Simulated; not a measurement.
# Au2In2, a composed functional: a self-consistent calculation at fixed positions

Program: an electronic-structure code (development build), plane waves with its own PAW datasets. The cell is a known structure type with other elements put in, then strained and with its atoms displaced. It was generated, and needn't be a real material.

## Input

Lengths are in Å, energies in eV and positions fractional. Keys for the starting density, mixing and convergence are left out.

```yaml
crystal:
  lattice:
    - [4.275189, 0.058382, 0.0258]
    - [-2.087034, 3.801898, -0.031457]
    - [0.032961, -0.027376, 5.661836]
  atoms:
    - { symbol: Au, position: [0.009822, 0.011663, 0.024738] }
    - { symbol: Au, position: [0.048046, 0.020322, 0.504013] }
    - { symbol: In, position: [0.334854, 0.63488, 0.236777] }
    - { symbol: In, position: [0.615024, 0.260675, 0.752432] }
kpoints:
  mp_grid: { grid: [5, 5, 3], shift: [0.5, 0.0, 0.0] }
magnetization:
  spin_polarized: false
scf:
  occupations: { method: fermi_dirac }
  lower_state_search: "off"
hamiltonian:
  pseudopotentials: { kind: paw }
  xc: { exchange: { rpw86: 0.65, rpbe: 0.35 }, correlation: lyp }
basis:
  ecutwfc: 420
```

## Result

- Free energy: -37640.9079 eV per cell, -9410.2270 eV per atom (its zero depends on the PAW datasets)
- Energy extrapolated to zero smearing: -37640.8820 eV per cell
- Valence electrons: 64
- k-points at the start of the run: 38
- Spin: not polarised

Electrons near each atom are the smooth valence density's integral over a sphere (radii in Å: Au 1.40, In 1.40). The spheres may overlap, only waves up to 11 Å⁻¹ are summed, and the values aren't ionic charges.

| Atom | Electrons |
|---|---|
| Au 1 | 17.97 |
| Au 2 | 17.95 |
| In 3 | 11.50 |
| In 4 | 11.52 |

Long-wave Fourier components of the smooth valence density, as its integral over the cell times exp(-iG·r), in electrons:

| h k l | d, Å | Re | Im |
|---|---|---|---|
| 0 0 1 | 5.661 | 0.86 | -2.09 |
| 0 1 0 | 3.830 | 21.2 | -5.08 |
| 1 0 0 | 3.776 | 15.8 | -6.78 |
| 1 -1 0 | 3.690 | 19.0 | -0.81 |
| 0 1 -1 | 3.187 | -14.3 | -2.04 |
| 0 1 1 | 3.158 | 13.1 | 4.12 |
| 1 0 1 | 3.150 | -12.0 | -1.06 |
| 1 0 -1 | 3.133 | 11.9 | 5.88 |
| 1 -1 1 | 3.113 | 13.4 | -1.13 |
| 1 -1 -1 | 3.070 | -13.7 | 6.60 |
| 0 0 2 | 2.831 | 7.45 | -4.95 |
| 0 1 -2 | 2.287 | 20.2 | 2.21 |
| 1 0 2 | 2.271 | 22.1 | -4.67 |
| 0 1 2 | 2.266 | 21.2 | -2.68 |

This state isn't known to be the ground state.
